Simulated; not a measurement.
# TlRh3, PBE with spin-orbit coupling: a self-consistent calculation at fixed positions

Program: an electronic-structure code (development build), plane waves with its own PAW datasets. The cell is a known structure type with other elements put in, then strained and with its atoms displaced. It was generated, and needn't be a real material.

## Input

Lengths are in Å, energies in eV and positions fractional. Keys for the starting density, mixing and convergence are left out.

```yaml
crystal:
  lattice:
    - [-0.000879, 4.018503, -0.005376]
    - [4.020677, -0.000879, -0.002954]
    - [2.012569, 2.013672, -3.641636]
  atoms:
    - { symbol: Tl, position: [0.92843, 0.018012, 0.052236] }
    - { symbol: Rh, position: [0.695101, 0.226323, 0.640054], spin: 1, spin_axis: [0.43539, 0.43563, -0.78782] }
    - { symbol: Rh, position: [0.269077, 0.790698, 0.639573], spin: 1, spin_axis: [0.43539, 0.43563, -0.78782] }
    - { symbol: Rh, position: [0.565226, 0.535024, 0.94635], spin: 1, spin_axis: [0.43539, 0.43563, -0.78782] }
kpoints:
  mp_grid: { grid: [5, 5, 5], shift: [0.5, 0.0, 0.0] }
magnetization:
  noncollinear: true
  spin_orbit: true
scf:
  occupations: { method: gaussian, width: 0.0588 }
hamiltonian:
  pseudopotentials: { kind: paw_fr }
  xc: pbe
basis:
  ecutwfc: 420
```

## Result

- Free energy: -30687.8214 eV per cell, -7671.9553 eV per atom (its zero depends on the PAW datasets)
- Energy extrapolated to zero smearing: -30687.8174 eV per cell
- Valence electrons: 64
- k-points at the start of the run: 125
- Spin: spinor wavefunctions, with every site's spin moment under 0.01 μB

Electrons near each atom are the smooth valence density's integral over a sphere (radii in Å: Tl 1.40, Rh 1.40). The spheres may overlap, only waves up to 11 Å⁻¹ are summed, and the values aren't ionic charges.

| Atom | Electrons |
|---|---|
| Tl 1 | 12.05 |
| Rh 2 | 17.01 |
| Rh 3 | 16.99 |
| Rh 4 | 17.16 |

Long-wave Fourier components of the smooth valence density, as its integral over the cell times exp(-iG·r), in electrons:

| h k l | d, Å | Re | Im |
|---|---|---|---|
| 0 0 1 | 3.638 | 3.72 | 20.4 |
| 1 0 1 | 3.522 | -0.03 | -1.97 |
| 0 1 1 | 3.521 | -7.52 | -0.96 |
| 0 1 0 | 3.517 | 1.11 | 1.45 |
| 1 0 0 | 3.514 | -9.28 | 7.63 |
| 1 -1 0 | 2.843 | -4.66 | -1.85 |
| 1 1 1 | 2.842 | 3.62 | 10.7 |
| 1 1 2 | 2.243 | 10.4 | -15.2 |
| 1 -1 1 | 2.241 | 24.2 | -8.07 |
| 1 -1 -1 | 2.239 | 17.5 | 13.2 |
| 1 1 0 | 2.236 | 24.8 | -2.22 |
| 1 0 2 | 2.079 | -2.61 | 0.47 |
| 0 1 2 | 2.078 | -4.15 | -8.71 |
| 0 1 -1 | 2.075 | -3.92 | 2.51 |

This state isn't known to be the ground state.
